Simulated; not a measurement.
# Pb4O2F2Cl2, PBE: a self-consistent calculation at fixed positions

Program: an electronic-structure code (development build), plane waves with its own PAW datasets. The cell is strained, with displaced atoms. It was generated, and needn't be a real material.

## Input

Lengths are in Å, energies in eV and positions fractional. Keys for the starting density, mixing and convergence are left out.

```yaml
crystal:
  lattice:
    - [-5.6684, 0.062511, 0.092912]
    - [0.062563, -5.784743, -0.116826]
    - [-0.133099, 3.020287, 6.440121]
  atoms:
    - { symbol: Pb, position: [0.782267, 0.906162, 0.29816] }
    - { symbol: Pb, position: [0.242546, 0.400081, 0.295412] }
    - { symbol: Pb, position: [0.772602, 0.614654, 0.712286] }
    - { symbol: Pb, position: [0.218466, 0.094002, 0.697978] }
    - { symbol: O, position: [0.005406, 0.260523, 0.516121] }
    - { symbol: O, position: [0.009358, 0.745759, 0.490581] }
    - { symbol: F, position: [0.510491, 0.243658, 0.482027] }
    - { symbol: F, position: [0.487312, 0.74301, 0.502166] }
    - { symbol: Cl, position: [0.786987, 0.264956, 0.012218] }
    - { symbol: Cl, position: [0.215612, 0.731916, 0.992707] }
kpoints:
  mp_grid: { grid: [3, 4, 3], shift: [0.0, 0.5, 0.0] }
magnetization:
  spin_polarized: false
scf:
  occupations: { method: fermi_dirac, width: 0.0861 }
  lower_state_search: "off"
hamiltonian:
  pseudopotentials: { kind: paw }
  xc: pbe
basis:
  ecutwfc: 420
```

## Result

- Free energy: -52541.1342 eV per cell, -5254.1134 eV per atom (its zero depends on the PAW datasets)
- Energy extrapolated to zero smearing: -52541.1342 eV per cell
- Valence electrons: 96
- k-points at the start of the run: 18
- Spin: not polarised

Electrons near each atom are the smooth valence density's integral over a sphere (radii in Å: Pb 1.40, O 0.95, F 0.96, Cl 1.28). The spheres may overlap, only waves up to 11 Å⁻¹ are summed, and the values aren't ionic charges.

| Atom | Electrons |
|---|---|
| Pb 1 | 11.86 |
| Pb 2 | 11.87 |
| Pb 3 | 11.83 |
| Pb 4 | 11.91 |
| O 5 | 5.62 |
| O 6 | 5.64 |
| F 7 | 6.69 |
| F 8 | 6.70 |
| Cl 9 | 6.18 |
| Cl 10 | 6.18 |

Long-wave Fourier components of the smooth valence density, as its integral over the cell times exp(-iG·r), in electrons:

| h k l | d, Å | Re | Im |
|---|---|---|---|
| 0 0 1 | 6.375 | -25.7 | -0.55 |
| 1 0 0 | 5.665 | 7.31 | -0.78 |
| 0 1 -1 | 5.345 | 0.39 | -0.20 |
| 0 1 0 | 5.188 | -0.61 | 0.73 |
| 1 0 1 | 4.303 | 2.55 | 2.89 |
| 1 0 -1 | 4.170 | 2.25 | -0.39 |
| 1 -1 1 | 3.953 | 11.4 | 0.09 |
| 1 -1 0 | 3.837 | 12.4 | 0.16 |
| 1 1 -1 | 3.826 | -16.6 | 1.04 |
| 1 1 0 | 3.815 | -10.4 | 1.29 |
| 0 1 -2 | 3.491 | 0.13 | 0.28 |
| 0 1 1 | 3.361 | -2.93 | 0.43 |
| 0 0 2 | 3.188 | 1.49 | 0.84 |
| 1 -1 2 | 3.025 | -33.7 | 0.65 |

This state isn't known to be the ground state.
